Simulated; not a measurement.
# O5CoPdSr2, r2SCAN: a self-consistent calculation at fixed positions

Program: an electronic-structure code (development build), plane waves with its own PAW datasets. The cell is a crystal's, with a point defect. It was generated, and needn't be a real material.

## Input

Lengths are in Å, energies in eV and positions fractional. Keys for the starting density, mixing and convergence are left out.

```yaml
crystal:
  lattice:
    - [0.032394, 5.493368, -0.062739]
    - [5.559234, 0.032394, 0.030996]
    - [2.773662, 2.807719, -3.919783]
  atoms:
    - { symbol: O, position: [0.175726, 0.218419, 0.06912] }
    - { symbol: O, position: [0.246468, 0.777403, 0.009159] }
    - { symbol: O, position: [0.781919, 0.684246, 0.021497] }
    - { symbol: Co, position: [0.965679, 0.976546, 0.008793] }
    - { symbol: Pd, position: [0.513881, 0.487146, 0.996332] }
    - { symbol: Sr, position: [0.741204, 0.257725, 0.497824] }
    - { symbol: Sr, position: [0.230768, 0.74949, 0.474488] }
    - { symbol: O, position: [0.258348, 0.232707, 0.527727] }
    - { symbol: O, position: [0.734536, 0.729372, 0.523606] }
kpoints:
  mp_grid: { grid: [4, 4, 5], shift: [0.5, 0.0, 0.5] }
magnetization:
  spin_polarized: false
scf:
  occupations: { method: fermi_dirac }
  lower_state_search: "off"
hamiltonian:
  pseudopotentials: { kind: paw }
  xc: r2scan
basis:
  ecutwfc: 500
```

## Result

- Free energy: -22071.7742 eV per cell, -2452.4194 eV per atom (its zero depends on the PAW datasets)
- Energy extrapolated to zero smearing: -22071.6563 eV per cell
- Valence electrons: 85
- k-points at the start of the run: 40
- Spin: not polarised

Electrons near each atom are the smooth valence density's integral over a sphere (radii in Å: O 0.95, Co 1.39, Pd 1.40, Sr 1.40). The spheres may overlap, only waves up to 11 Å⁻¹ are summed, and the values aren't ionic charges.

| Atom | Electrons |
|---|---|
| O 1 | 5.62 |
| O 2 | 5.63 |
| O 3 | 5.73 |
| Co 4 | 17.27 |
| Pd 5 | 17.77 |
| Sr 6 | 8.08 |
| Sr 7 | 8.06 |
| O 8 | 5.65 |
| O 9 | 5.73 |

Long-wave Fourier components of the smooth valence density, as its integral over the cell times exp(-iG·r), in electrons:

| h k l | d, Å | Re | Im |
|---|---|---|---|
| 0 1 0 | 4.553 | -0.77 | 5.89 |
| 1 0 1 | 4.541 | 1.16 | -2.93 |
| 0 1 1 | 4.504 | 0.08 | 5.13 |
| 1 0 0 | 4.444 | 3.04 | -0.65 |
| 1 1 1 | 3.930 | 20.0 | -0.28 |
| 0 0 1 | 3.903 | 20.1 | -3.01 |
| 1 -1 0 | 3.884 | 29.4 | -6.30 |
| 1 -1 1 | 2.787 | 25.7 | -1.83 |
| 1 1 2 | 2.781 | 17.7 | 6.94 |
| 0 2 1 | 2.779 | 27.5 | 5.00 |
| 1 1 0 | 2.758 | 18.5 | -0.69 |
| 2 0 1 | 2.746 | 26.2 | 4.10 |
| 1 -1 -1 | 2.720 | 24.7 | -1.24 |
| 1 2 2 | 2.374 | 3.11 | 6.22 |

This state isn't known to be the ground state.
